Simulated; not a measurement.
# O6N2CuTe, PBE: a self-consistent calculation at fixed positions

Program: an electronic-structure code (development build), plane waves with its own PAW datasets. The cell is a known structure type with other elements put in, then strained and with its atoms displaced. It was generated, and needn't be a real material.

## Input

Lengths are in Å, energies in eV and positions fractional. Keys for the starting density, mixing and convergence are left out.

```yaml
crystal:
  lattice:
    - [0.008552, 4.792928, 0.010962]
    - [4.763037, 0.008552, -0.009974]
    - [2.393569, 2.392195, -3.75804]
  atoms:
    - { symbol: O, position: [0.146043, 0.290475, 0.046839] }
    - { symbol: O, position: [0.295179, 0.792913, 0.971579] }
    - { symbol: O, position: [0.814662, 0.721896, 0.98706] }
    - { symbol: O, position: [0.737846, 0.202982, 0.965702] }
    - { symbol: O, position: [0.301921, 0.289527, 0.428225] }
    - { symbol: O, position: [0.712038, 0.71359, 0.590104] }
    - { symbol: "N", position: [0.75127, 0.247577, 0.507371] }
    - { symbol: "N", position: [0.222571, 0.74464, 0.526901] }
    - { symbol: Cu, position: [0.029658, 0.020758, 0.96921], spin: 1.0 }
    - { symbol: Te, position: [0.490666, 0.521271, 0.021893] }
kpoints:
  mp_grid: { grid: [5, 5, 5], shift: [0.5, 0.5, 0.0] }
magnetization:
  spin_polarized: true
scf:
  occupations: { method: gaussian, width: 0.1433 }
hamiltonian:
  pseudopotentials: { kind: paw }
  xc: pbe
basis:
  ecutwfc: 420
```

## Result

- Free energy: -17741.7948 eV per cell, -1774.1795 eV per atom (its zero depends on the PAW datasets)
- Energy extrapolated to zero smearing: -17741.7700 eV per cell
- Valence electrons: 81
- k-points at the start of the run: 63
- Spin: collinear
- Total spin moment of the cell: about 3.0 μB

Electrons near each atom are the smooth valence density's integral over a sphere (radii in Å: O 0.95, N 1.02, Cu 1.40, Te 1.40). The spheres may overlap, only waves up to 11 Å⁻¹ are summed, and the values aren't ionic charges. The spin moments are the program's own, from other spheres that don't overlap.

| Atom | Electrons | Spin moment, μB |
|---|---|---|
| O 1 | 5.79 | -0.07 |
| O 2 | 6.23 | 0.02 |
| O 3 | 5.97 | -0.01 |
| O 4 | 5.78 | -0.16 |
| O 5 | 6.19 | 0.05 |
| O 6 | 5.91 | -0.08 |
| N 7 | 4.05 | 1.34 |
| N 8 | 4.06 | 1.58 |
| Cu 9 | 21.76 | -0.11 |
| Te 10 | 18.99 | 0.00 |

Long-wave Fourier components of the smooth valence density, as its integral over the cell times exp(-iG·r), in electrons:

| h k l | d, Å | Re | Im |
|---|---|---|---|
| 1 0 0 | 4.050 | 5.51 | -2.69 |
| 1 0 1 | 4.033 | 3.62 | 1.11 |
| 0 1 1 | 4.031 | 0.95 | 5.56 |
| 0 1 0 | 4.016 | 2.83 | -0.31 |
| 0 0 1 | 3.759 | 29.4 | 3.69 |
| 1 1 1 | 3.385 | 26.4 | -3.96 |
| 1 -1 0 | 3.372 | 25.0 | 2.56 |
| 1 -1 -1 | 2.518 | 15.6 | 3.69 |
| 1 1 0 | 2.515 | 18.1 | -5.05 |
| 1 1 2 | 2.515 | 17.6 | 1.78 |
| 1 -1 1 | 2.502 | 17.6 | 2.29 |
| 2 0 1 | 2.396 | 20.6 | -3.75 |
| 0 2 1 | 2.381 | 19.9 | -4.95 |
| 1 0 -1 | 2.225 | 12.2 | -4.54 |

This state isn't known to be the ground state.
